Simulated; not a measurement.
# ReIrO6Sr2, PBE: a self-consistent calculation at fixed positions

Program: an electronic-structure code (development build), plane waves with its own PAW datasets. The cell is a crystal's, with a point defect. It was generated, and needn't be a real material.

## Input

Lengths are in Å, energies in eV and positions fractional. Keys for the starting density, mixing and convergence are left out.

```yaml
crystal:
  lattice:
    - [-0.062126, 5.925219, 0.03925]
    - [5.452252, -0.062126, 0.006496]
    - [2.690426, 2.903525, -4.066485]
  atoms:
    - { symbol: Re, position: [0.49371, 0.50118, 0.001897] }
    - { symbol: Ir, position: [0.989905, 0.96694, 0.034497] }
    - { symbol: O, position: [0.24504, 0.293037, 0.966718] }
    - { symbol: O, position: [0.275622, 0.712883, 0.014999] }
    - { symbol: O, position: [0.756252, 0.714103, 0.987901] }
    - { symbol: O, position: [0.693788, 0.237072, 0.957899] }
    - { symbol: O, position: [0.255171, 0.261022, 0.474916] }
    - { symbol: O, position: [0.76452, 0.768073, 0.476396] }
    - { symbol: Sr, position: [0.759953, 0.25296, 0.501319] }
    - { symbol: Sr, position: [0.264856, 0.732819, 0.443239] }
kpoints:
  mp_grid: { grid: [4, 4, 5], shift: [0.0, 0.5, 0.0] }
magnetization:
  spin_polarized: false
scf:
  occupations: { method: fermi_dirac }
  lower_state_search: "off"
hamiltonian:
  pseudopotentials: { kind: paw }
  xc: pbe
total_charge: 2
basis:
  ecutwfc: 420
```

## Result

- Free energy: -33322.3779 eV per cell, -3332.2378 eV per atom (its zero depends on the PAW datasets)
- Energy extrapolated to zero smearing: -33322.3264 eV per cell
- Valence electrons: 86
- k-points at the start of the run: 40
- Spin: not polarised

Electrons near each atom are the smooth valence density's integral over a sphere (radii in Å: Re 1.40, Ir 1.40, O 0.95, Sr 1.40). The spheres may overlap, only waves up to 11 Å⁻¹ are summed, and the values aren't ionic charges.

| Atom | Electrons |
|---|---|
| Re 1 | 14.61 |
| Ir 2 | 15.92 |
| O 3 | 5.64 |
| O 4 | 5.78 |
| O 5 | 5.67 |
| O 6 | 5.64 |
| O 7 | 5.62 |
| O 8 | 5.74 |
| Sr 9 | 7.97 |
| Sr 10 | 7.98 |

Long-wave Fourier components of the smooth valence density, as its integral over the cell times exp(-iG·r), in electrons:

| h k l | d, Å | Re | Im |
|---|---|---|---|
| 1 0 0 | 4.829 | -0.19 | 0.13 |
| 1 0 1 | 4.767 | -4.16 | -3.22 |
| 0 1 0 | 4.541 | -2.24 | 2.52 |
| 0 1 1 | 4.531 | 4.18 | 0.75 |
| 0 0 1 | 4.089 | 20.2 | -4.16 |
| 1 -1 0 | 4.056 | 20.4 | 1.32 |
| 1 1 1 | 3.968 | 19.4 | 1.18 |
| 2 0 1 | 2.962 | 20.1 | -3.01 |
| 1 -1 -1 | 2.890 | 16.4 | -0.07 |
| 1 -1 1 | 2.869 | 16.9 | -3.09 |
| 1 1 0 | 2.863 | 16.5 | 6.17 |
| 1 1 2 | 2.832 | 14.0 | 0.51 |
| 0 2 1 | 2.726 | 16.4 | -0.64 |
| 2 -1 0 | 2.509 | 9.33 | -1.21 |

This state isn't known to be the ground state.
